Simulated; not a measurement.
# Sr2InTaO6, a composed functional: a self-consistent calculation at fixed positions

Program: an electronic-structure code (development build), plane waves with its own PAW datasets. The cell is strained, with displaced atoms. It was generated, and needn't be a real material.

## Input

Lengths are in Å, energies in eV and positions fractional. Keys for the starting density, mixing and convergence are left out.

```yaml
crystal:
  lattice:
    - [-3.119832, 2.907914, 4.049501]
    - [2.811538, -2.887914, 3.82633]
    - [3.031735, 2.799811, -4.035476]
  atoms:
    - { symbol: Sr, position: [0.275454, 0.73617, 0.535922] }
    - { symbol: Sr, position: [0.749389, 0.244117, 0.502662] }
    - { symbol: In, position: [0.013048, 0.027364, 0.035158] }
    - { symbol: Ta, position: [0.506876, 0.450048, 0.986212] }
    - { symbol: O, position: [0.228199, 0.27956, 0.040511] }
    - { symbol: O, position: [0.766714, 0.681029, 0.980694] }
    - { symbol: O, position: [0.152854, 0.195089, 0.428212] }
    - { symbol: O, position: [0.255974, 0.773878, 0.970829] }
    - { symbol: O, position: [0.816523, 0.76983, 0.55006] }
    - { symbol: O, position: [0.764665, 0.246487, 0.045591] }
kpoints:
  mp_grid: { grid: [4, 4, 5], shift: [0.5, 0.0, 0.0] }
magnetization:
  spin_polarized: false
scf:
  occupations: { method: fermi_dirac }
  lower_state_search: "off"
hamiltonian:
  pseudopotentials: { kind: paw }
  xc: { exchange: r2scan, correlation: pbe }
basis:
  ecutwfc: 500
```

## Result

- Free energy: -26081.1553 eV per cell, -2608.1155 eV per atom (its zero depends on the PAW datasets)
- Energy extrapolated to zero smearing: -26081.1553 eV per cell
- Valence electrons: 82
- k-points at the start of the run: 40
- Spin: not polarised

Electrons near each atom are the smooth valence density's integral over a sphere (radii in Å: Sr 1.40, In 1.40, Ta 1.40, O 0.95). The spheres may overlap, only waves up to 11 Å⁻¹ are summed, and the values aren't ionic charges.

| Atom | Electrons |
|---|---|
| Sr 1 | 8.04 |
| Sr 2 | 8.03 |
| In 3 | 13.56 |
| Ta 4 | 11.29 |
| O 5 | 5.88 |
| O 6 | 5.78 |
| O 7 | 6.00 |
| O 8 | 5.71 |
| O 9 | 5.73 |
| O 10 | 5.87 |

Long-wave Fourier components of the smooth valence density, as the integral over the cell of the density times exp(-iG·r), in electrons:

| h k l | d, Å | Re | Im |
|---|---|---|---|
| 1 0 -1 | 4.859 | -0.07 | 2.66 |
| 1 0 0 | 4.625 | 6.61 | 0.11 |
| 0 1 -1 | 4.610 | 6.45 | -1.37 |
| 0 1 0 | 4.523 | 0.85 | -4.48 |
| 1 -1 0 | 4.140 | 14.1 | -1.53 |
| 0 0 1 | 4.017 | 15.9 | -1.70 |
| 1 1 -1 | 3.930 | 14.5 | -1.69 |
| 2 0 -1 | 2.933 | 12.6 | -0.18 |
| 1 -1 -1 | 2.914 | 10.9 | -0.60 |
| 1 1 -2 | 2.881 | 12.0 | 0.69 |
| 1 -1 1 | 2.853 | 14.3 | -6.24 |
| 0 2 -1 | 2.775 | 13.2 | 3.66 |
| 1 1 0 | 2.743 | 14.5 | -3.98 |
| 2 -1 -1 | 2.546 | 4.17 | 3.86 |

This state isn't known to be the ground state.
